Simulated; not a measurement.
# FeF6Rb2Na, PBE +U: a self-consistent calculation at fixed positions

Program: an electronic-structure code (development build), plane waves with its own PAW datasets. The cell is strained, with displaced atoms. It was generated, and needn't be a real material.

## Input

Lengths are in Å, energies in eV and positions fractional. Keys for the starting density, mixing and convergence are left out.

```yaml
crystal:
  lattice:
    - [0.04607, 4.330559, 4.359673]
    - [4.197213, 0.06138, 4.344363]
    - [4.194071, 4.312107, 0.064521]
  atoms:
    - { symbol: Fe, position: [0.982729, 0.993207, 0.967898] }
    - { symbol: F, position: [0.751067, 0.236683, 0.250529] }
    - { symbol: F, position: [0.228973, 0.760647, 0.208802] }
    - { symbol: F, position: [0.202425, 0.797079, 0.766012] }
    - { symbol: F, position: [0.807498, 0.205217, 0.785317] }
    - { symbol: F, position: [0.225528, 0.203253, 0.807535] }
    - { symbol: F, position: [0.702719, 0.784611, 0.25841] }
    - { symbol: Rb, position: [0.237263, 0.253719, 0.267915] }
    - { symbol: Rb, position: [0.731537, 0.794952, 0.74231] }
    - { symbol: Na, position: [0.523907, 0.494299, 0.470613] }
kpoints:
  mp_grid: { grid: [4, 4, 4], shift: [0.5, 0.5, 0.5] }
magnetization:
  spin_polarized: true
scf:
  occupations: { method: fermi_dirac }
hamiltonian:
  pseudopotentials: { kind: paw }
  xc: pbe
  hubbard:
    projectors: all-electron-ortho-atomic
    sites: [{ species: Fe, l: d, u_eff: 1.63 }]
basis:
  ecutwfc: 420
```

## Result

- Free energy: -17357.5208 eV per cell, -1735.7521 eV per atom (its zero depends on the PAW datasets)
- Energy extrapolated to zero smearing: -17357.5206 eV per cell
- Valence electrons: 85
- k-points at the start of the run: 32
- Spin: collinear
- Total spin moment of the cell: about 5.0 μB

Electrons near each atom are the smooth valence density's integral over a sphere (radii in Å: Fe 1.40, F 0.96, Rb 1.40, Na 1.40). The spheres may overlap, only waves up to 11 Å⁻¹ are summed, and the values aren't ionic charges. The spin moments are the program's own, from other spheres that don't overlap.

| Atom | Electrons | Spin moment, μB |
|---|---|---|
| Fe 1 | 17.72 | 3.37 |
| F 2 | 6.71 | 0.05 |
| F 3 | 6.70 | 0.06 |
| F 4 | 6.83 | 0.17 |
| F 5 | 6.97 | 0.19 |
| F 6 | 6.70 | 0.11 |
| F 7 | 6.71 | 0.08 |
| Rb 8 | 7.47 | 0.00 |
| Rb 9 | 7.47 | 0.00 |
| Na 10 | 8.60 | 0.00 |

Eigenvalues of the Hubbard occupation matrices (spin up; spin down):

- Fe 1 3d: 0.98 0.99 0.99 0.99 1.00; 0.12 0.13 0.15 0.22 0.26

Long-wave Fourier components of the smooth valence density, as its integral over the cell times exp(-iG·r), in electrons:

| h k l | d, Å | Re | Im |
|---|---|---|---|
| 1 1 1 | 4.984 | 10.1 | 3.93 |
| 1 0 0 | 4.912 | 9.69 | 2.27 |
| 0 1 0 | 4.891 | 15.3 | 0.19 |
| 0 0 1 | 4.886 | 10.2 | 0.64 |
| 1 1 0 | 4.319 | 21.7 | -1.11 |
| 1 0 1 | 4.290 | 21.9 | 5.89 |
| 0 1 1 | 4.172 | 21.0 | 8.26 |
| 2 1 1 | 3.072 | 16.3 | 3.89 |
| 1 2 1 | 3.018 | 14.7 | 4.60 |
| 0 1 -1 | 3.016 | 16.8 | -7.73 |
| 1 1 2 | 3.006 | 14.7 | 5.33 |
| 1 0 -1 | 2.984 | 15.9 | -10.4 |
| 1 -1 0 | 2.976 | 15.9 | 3.10 |
| 2 2 1 | 2.619 | 6.73 | 4.48 |

This state isn't known to be the ground state.
